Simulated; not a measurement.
# Rb4In6, a composed functional: a self-consistent calculation at fixed positions

Program: an electronic-structure code (development build), plane waves with its own PAW datasets. The cell is a known structure type with other elements put in, at an estimated volume. It was generated, and needn't be a real material.

## Input

Lengths are in Å, energies in eV and positions fractional. Keys for the starting density, mixing and convergence are left out.

```yaml
crystal:
  lattice:
    - [0.0, 6.727434, 0.0]
    - [6.727434, 0.0, 0.0]
    - [3.363717, 3.363717, -8.037871]
  atoms:
    - { symbol: Rb, position: [0.25, 0.75, 0.5] }
    - { symbol: In, position: [0.9941, 0.2891, 0.0118] }
    - { symbol: In, position: [0.7109, 0.0059, 0.9882] }
    - { symbol: In, position: [0.9941, 0.6991, 0.0118] }
    - { symbol: In, position: [0.3009, 0.0059, 0.9882] }
    - { symbol: In, position: [0.1398, 0.1398, 0.7204] }
    - { symbol: In, position: [0.8602, 0.8602, 0.2796] }
    - { symbol: Rb, position: [0.388, 0.388, 0.224] }
    - { symbol: Rb, position: [0.612, 0.612, 0.776] }
    - { symbol: Rb, position: [0.75, 0.25, 0.5] }
kpoints:
  mp_grid: { grid: [3, 3, 3], shift: [0.0, 0.0, 0.5] }
magnetization:
  spin_polarized: false
scf:
  occupations: { method: gaussian, width: 0.2984 }
  lower_state_search: "off"
hamiltonian:
  pseudopotentials: { kind: paw }
  xc: { exchange: { rpbe: 0.11, rpw86: 0.89 }, correlation: pbe }
basis:
  ecutwfc: 420
```

## Result

- Free energy: -47053.9069 eV per cell, -4705.3907 eV per atom (its zero depends on the PAW datasets)
- Energy extrapolated to zero smearing: -47053.8793 eV per cell
- Valence electrons: 114
- k-points at the start of the run: 6
- Spin: not polarised

Electrons near each atom are the smooth valence density's integral over a sphere (radii in Å: Rb 1.40, In 1.40). The spheres may overlap, only waves up to 11 Å⁻¹ are summed, and the values aren't ionic charges.

| Atom | Electrons |
|---|---|
| Rb 1 | 7.45 |
| In 2 | 11.58 |
| In 3 | 11.58 |
| In 4 | 11.58 |
| In 5 | 11.58 |
| In 6 | 11.49 |
| In 7 | 11.49 |
| Rb 8 | 7.45 |
| Rb 9 | 7.45 |
| Rb 10 | 7.46 |

Long-wave Fourier components of the smooth valence density, as the integral over the cell of the density times exp(-iG·r), in electrons:

| h k l | d, Å | Re | Im |
|---|---|---|---|
| 0 0 1 | 8.038 | 30.0 | 0.00 |
| 0 1 0 | 6.206 | 19.7 | -1.08 |
| 0 1 1 | 6.206 | 19.7 | 1.08 |
| 1 0 0 | 6.206 | 19.7 | 1.08 |
| 1 0 1 | 6.206 | 19.7 | -1.08 |
| 1 1 1 | 4.757 | 9.07 | 0.00 |
| 1 -1 0 | 4.757 | 9.07 | 0.00 |
| 0 1 2 | 4.191 | 2.65 | 2.72 |
| 0 1 -1 | 4.191 | 2.65 | -2.72 |
| 1 0 2 | 4.191 | 2.65 | -2.72 |
| 1 0 -1 | 4.191 | 2.65 | 2.72 |
| 1 1 0 | 4.094 | -1.17 | 0.00 |
| 1 1 2 | 4.094 | -1.17 | 0.00 |
| 1 -1 1 | 4.094 | -1.17 | 0.00 |

This state isn't known to be the ground state.
